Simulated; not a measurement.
# Tl2Sn6, PBE: a self-consistent calculation at fixed positions

Program: an electronic-structure code (development build), plane waves with its own PAW datasets. The cell is a known structure type with other elements put in, then strained and with its atoms displaced. It was generated, and needn't be a real material.

## Input

Lengths are in Å, energies in eV and positions fractional. Keys for the starting density, mixing and convergence are left out.

```yaml
crystal:
  lattice:
    - [5.720476, 0.014504, -0.028211]
    - [-2.847677, 4.959964, 0.064884]
    - [-0.049995, 0.103912, 10.255735]
  atoms:
    - { symbol: Tl, position: [0.323736, 0.655221, 0.238657] }
    - { symbol: Tl, position: [0.669857, 0.34806, 0.758235] }
    - { symbol: Sn, position: [0.989194, 0.987378, 0.241484] }
    - { symbol: Sn, position: [0.975993, 0.969472, 0.738291] }
    - { symbol: Sn, position: [0.334775, 0.669926, 0.577395] }
    - { symbol: Sn, position: [0.701391, 0.341938, 0.084097] }
    - { symbol: Sn, position: [0.328934, 0.643486, 0.916002] }
    - { symbol: Sn, position: [0.646224, 0.287502, 0.416816] }
kpoints:
  mp_grid: { grid: [4, 4, 2], shift: [0.0, 0.5, 0.5] }
magnetization:
  spin_polarized: false
scf:
  occupations: { method: fermi_dirac }
  lower_state_search: "off"
hamiltonian:
  pseudopotentials: { kind: paw }
  xc: pbe
basis:
  ecutwfc: 420
```

## Result

- Free energy: -59031.2430 eV per cell, -7378.9054 eV per atom (its zero depends on the PAW datasets)
- Energy extrapolated to zero smearing: -59031.1510 eV per cell
- Valence electrons: 110
- k-points at the start of the run: 16
- Spin: not polarised

Electrons near each atom are the smooth valence density's integral over a sphere (radii in Å: Tl 1.40, Sn 1.40). The spheres may overlap, only waves up to 11 Å⁻¹ are summed, and the values aren't ionic charges.

| Atom | Electrons |
|---|---|
| Tl 1 | 11.22 |
| Tl 2 | 11.22 |
| Sn 3 | 12.00 |
| Sn 4 | 12.00 |
| Sn 5 | 11.98 |
| Sn 6 | 12.00 |
| Sn 7 | 11.99 |
| Sn 8 | 11.98 |

Long-wave Fourier components of the smooth valence density, as its integral over the cell times exp(-iG·r), in electrons:

| h k l | d, Å | Re | Im |
|---|---|---|---|
| 0 0 1 | 10.254 | 0.93 | -0.43 |
| 0 0 2 | 5.127 | -19.5 | -2.82 |
| 1 0 0 | 4.968 | -8.26 | 2.33 |
| 0 1 0 | 4.966 | -10.4 | 1.44 |
| 1 -1 0 | 4.946 | -11.2 | 1.70 |
| 0 1 1 | 4.506 | -8.60 | -1.60 |
| 1 -1 -1 | 4.488 | 0.62 | -2.02 |
| 1 0 1 | 4.474 | 3.03 | 0.51 |
| 1 0 -1 | 4.468 | 1.91 | 1.90 |
| 0 1 -1 | 4.434 | -1.19 | 2.15 |
| 1 -1 1 | 4.423 | 0.14 | 3.13 |
| 0 1 2 | 3.604 | -14.5 | -3.66 |
| 1 -1 -2 | 3.593 | -22.0 | 3.66 |
| 1 0 2 | 3.571 | -19.3 | -6.95 |

This state isn't known to be the ground state.
